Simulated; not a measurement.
# Rb2F6V2, r2SCAN: a self-consistent calculation at fixed positions

Program: an electronic-structure code (development build), plane waves with its own PAW datasets. The cell matches entry 4344528 of the Crystallography Open Database, at 0.962 times its volume per atom.

## Input

Lengths are in Å, energies in eV and positions fractional. Keys for the starting density, mixing and convergence are left out.

```yaml
crystal:
  lattice:
    - [4.1280934, 4.1280934, 0.0]
    - [0.0, 4.1280934, 4.1280934]
    - [4.1280934, 0.0, 4.1280934]
  atoms:
    - { symbol: Rb, position: [0.0, 0.0, 0.0] }
    - { symbol: Rb, position: [0.5, 0.5, 0.5] }
    - { symbol: F, position: [0.0, 0.5, 0.5] }
    - { symbol: F, position: [0.5, 0.0, 0.0] }
    - { symbol: F, position: [0.0, 0.5, 0.0] }
    - { symbol: F, position: [0.5, 0.0, 0.5] }
    - { symbol: F, position: [0.0, 0.0, 0.5] }
    - { symbol: F, position: [0.5, 0.5, 0.0] }
    - { symbol: V, position: [0.25, 0.25, 0.25], spin: 2.0 }
    - { symbol: V, position: [0.75, 0.75, 0.75], spin: -2.0 }
kpoints:
  mp_grid: { grid: [4, 4, 4], shift: [0.0, 0.0, 0.0] }
magnetization:
  spin_polarized: true
scf:
  occupations: { method: fermi_dirac, width: 0.0309 }
hamiltonian:
  pseudopotentials: { kind: paw }
  xc: r2scan
basis:
  ecutwfc: 500
```

## Result

- Free energy: -17262.1977 eV per cell, -1726.2198 eV per atom (its zero depends on the PAW datasets)
- Energy extrapolated to zero smearing: -17262.1977 eV per cell
- Valence electrons: 86
- k-points at the start of the run: 8
- Spin: collinear
- Total spin moment of the cell: about 0.0 μB

Electrons near each atom are the smooth valence density's integral over a sphere (radii in Å: Rb 1.40, F 0.96, V 1.40). The spheres may overlap, only waves up to 11 Å⁻¹ are summed, and the values aren't ionic charges. The spin moments are the program's own, from other spheres that don't overlap.

| Atom | Electrons | Spin moment, μB |
|---|---|---|
| Rb 1 | 7.50 | 0.00 |
| Rb 2 | 7.50 | 0.00 |
| F 3 | 6.78 | 0.00 |
| F 4 | 6.78 | 0.00 |
| F 5 | 6.78 | 0.00 |
| F 6 | 6.78 | 0.00 |
| F 7 | 6.78 | 0.00 |
| F 8 | 6.78 | 0.00 |
| V 9 | 12.35 | 2.24 |
| V 10 | 12.35 | -2.24 |

Long-wave Fourier components of the smooth valence density, as its integral over the cell times exp(-iG·r), in electrons:

| h k l | d, Å | Re | Im |
|---|---|---|---|
| 0 1 1 | 4.128 | -20.9 | 0.00 |
| 1 0 1 | 4.128 | -20.9 | 0.00 |
| 1 1 0 | 4.128 | -20.9 | 0.00 |
| 0 1 -1 | 2.919 | 13.6 | 0.00 |
| 1 0 -1 | 2.919 | 13.6 | 0.00 |
| 1 1 2 | 2.919 | 13.6 | 0.00 |
| 1 2 1 | 2.919 | 13.6 | 0.00 |
| 1 -1 0 | 2.919 | 13.6 | 0.00 |
| 2 1 1 | 2.919 | 13.6 | 0.00 |
| 0 0 2 | 2.383 | 20.1 | 0.00 |
| 0 2 0 | 2.383 | 20.1 | 0.00 |
| 2 0 0 | 2.383 | 20.1 | 0.00 |
| 2 2 2 | 2.383 | 20.1 | 0.00 |
| 0 2 2 | 2.064 | 41.1 | 0.00 |

This state isn't known to be the ground state.
